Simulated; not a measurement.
# P2Ir2Ba, r2SCAN50: a self-consistent calculation at fixed positions

Program: an electronic-structure code (development build), plane waves with its own PAW datasets. The cell is strained, with displaced atoms. It was generated, and needn't be a real material.

## Input

Lengths are in Å, energies in eV and positions fractional. Keys for the starting density, mixing and convergence are left out.

```yaml
crystal:
  lattice:
    - [-0.022773, 3.922647, 0.030673]
    - [3.792972, -0.022773, 0.005707]
    - [1.876008, 1.901075, -6.218409]
  atoms:
    - { symbol: P, position: [0.355571, 0.378836, 0.252223] }
    - { symbol: P, position: [0.665402, 0.677527, 0.683785] }
    - { symbol: Ir, position: [0.703765, 0.256788, 0.507085], spin: 1.0 }
    - { symbol: Ir, position: [0.276408, 0.722459, 0.504352], spin: 1.0 }
    - { symbol: Ba, position: [0.027795, 0.964349, 0.004201] }
kpoints:
  mp_grid: { grid: [3, 3, 2], shift: [0, 0, 0] }
magnetization:
  spin_polarized: true
scf:
  occupations: { method: fermi_dirac }
hamiltonian:
  pseudopotentials: { kind: paw }
  xc: r2scan50
basis:
  ecutwfc: 500
```

## Result

The hybrid ran on the mesh above. Its free energy and density were then corrected to a 5×5×3 mesh, by adding the change that an r2SCAN run showed between the two meshes.

- Free energy: -31368.2228 eV per cell, -6273.6446 eV per atom (its zero depends on the PAW datasets)
- Valence electrons: 54
- k-points at the start of the run: 10
- Spin: collinear
- Total spin moment of the cell: about 0.1 μB

Electrons near each atom are the smooth valence density's integral over a sphere (radii in Å: P 1.39, Ir 1.40, Ba 1.40). The spheres may overlap, only waves up to 11 Å⁻¹ are summed, and the values aren't ionic charges. The spin moments are the program's own, from other spheres that don't overlap.

| Atom | Electrons | Spin moment, μB |
|---|---|---|
| P 1 | 4.82 | 0.01 |
| P 2 | 5.80 | 0.00 |
| Ir 3 | 16.65 | 0.01 |
| Ir 4 | 16.59 | 0.03 |
| Ba 5 | 7.42 | 0.01 |

Long-wave Fourier components of the smooth valence density, as the integral over the cell of the density times exp(-iG·r), in electrons:

| h k l | d, Å | Re | Im |
|---|---|---|---|
| 0 0 1 | 6.236 | -24.0 | 0.56 |
| 1 0 0 | 3.758 | -3.63 | -1.00 |
| 1 0 1 | 3.725 | 6.37 | -1.31 |
| 0 1 0 | 3.632 | -0.94 | 1.37 |
| 0 1 1 | 3.626 | 3.93 | 0.92 |
| 0 0 2 | 3.118 | 20.8 | -3.10 |
| 1 0 -1 | 2.876 | 10.4 | -0.77 |
| 1 0 2 | 2.831 | 1.32 | 0.20 |
| 0 1 -1 | 2.806 | 7.12 | -0.05 |
| 0 1 2 | 2.798 | 2.95 | 1.08 |
| 1 -1 0 | 2.743 | -11.7 | -0.68 |
| 1 1 1 | 2.711 | -12.3 | -1.69 |
| 1 -1 -1 | 2.519 | 17.1 | -0.33 |
| 1 -1 1 | 2.503 | 17.1 | -1.63 |

This state isn't known to be the ground state. The atoms' spin moments are those before the correction to the finer mesh.
